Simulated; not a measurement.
# Se4SnCdCu2Pd, a composed functional: a self-consistent calculation at fixed positions

Program: an electronic-structure code (development build), plane waves with its own PAW datasets. The cell is a crystal's, with a point defect. It was generated, and needn't be a real material.

## Input

Lengths are in Å, energies in eV and positions fractional. Keys for the starting density, mixing and convergence are left out.

```yaml
crystal:
  lattice:
    - [0.110738, 5.830467, -0.104328]
    - [5.755168, 0.110738, 0.051619]
    - [2.882499, 3.072574, -5.647714]
  atoms:
    - { symbol: Se, position: [0.402126, 0.404732, 0.703602] }
    - { symbol: Se, position: [0.568258, 0.144111, 0.290236] }
    - { symbol: Se, position: [0.875608, 0.898794, 0.709067] }
    - { symbol: Se, position: [0.127813, 0.611661, 0.282956] }
    - { symbol: Sn, position: [0.491034, 0.461886, 0.988847] }
    - { symbol: Cd, position: [0.001096, 0.981427, 0.971372] }
    - { symbol: Cu, position: [0.760928, 0.201134, 0.522675] }
    - { symbol: Cu, position: [0.240105, 0.756442, 0.493912] }
    - { symbol: Pd, position: [0.613384, 0.145114, 0.903033] }
kpoints:
  mp_grid: { grid: [4, 4, 3], shift: [0.5, 0.0, 0.5] }
magnetization:
  spin_polarized: false
scf:
  occupations: { method: fermi_dirac, width: 0.0711 }
  lower_state_search: "off"
hamiltonian:
  pseudopotentials: { kind: paw }
  xc: { exchange: r2scan, correlation: pbe }
total_charge: 2
basis:
  ecutwfc: 500
```

## Result

- Free energy: -56483.4888 eV per cell, -6275.9432 eV per atom (its zero depends on the PAW datasets)
- Energy extrapolated to zero smearing: -56483.4434 eV per cell
- Valence electrons: 152
- k-points at the start of the run: 24
- Spin: not polarised

Electrons near each atom are the smooth valence density's integral over a sphere (radii in Å: Se 1.40, Sn 1.40, Cd 1.40, Cu 1.40, Pd 1.40). The spheres may overlap, only waves up to 11 Å⁻¹ are summed, and the values aren't ionic charges.

| Atom | Electrons |
|---|---|
| Se 1 | 15.25 |
| Se 2 | 15.13 |
| Se 3 | 15.57 |
| Se 4 | 15.00 |
| Sn 5 | 12.66 |
| Cd 6 | 18.64 |
| Cu 7 | 19.06 |
| Cu 8 | 18.56 |
| Pd 9 | 17.93 |

Long-wave Fourier components of the smooth valence density, as its integral over the cell times exp(-iG·r), in electrons:

| h k l | d, Å | Re | Im |
|---|---|---|---|
| 0 0 1 | 5.618 | -7.06 | 14.4 |
| 1 0 1 | 5.250 | -18.9 | 5.31 |
| 0 1 0 | 5.159 | 19.0 | -13.6 |
| 1 0 0 | 5.095 | -7.76 | 6.83 |
| 0 1 1 | 5.081 | 15.7 | -0.32 |
| 1 1 1 | 4.174 | -15.2 | 15.2 |
| 1 -1 0 | 4.015 | -18.2 | -4.74 |
| 1 1 2 | 3.370 | 39.2 | -28.4 |
| 1 1 0 | 3.331 | 55.6 | 65.6 |
| 1 -1 1 | 3.328 | 35.3 | 29.2 |
| 1 -1 -1 | 3.209 | 44.1 | -45.8 |
| 1 0 2 | 3.204 | 5.25 | -2.41 |
| 0 1 -1 | 3.166 | 0.60 | -16.6 |
| 0 1 2 | 3.112 | 18.6 | 7.91 |

This state isn't known to be the ground state.
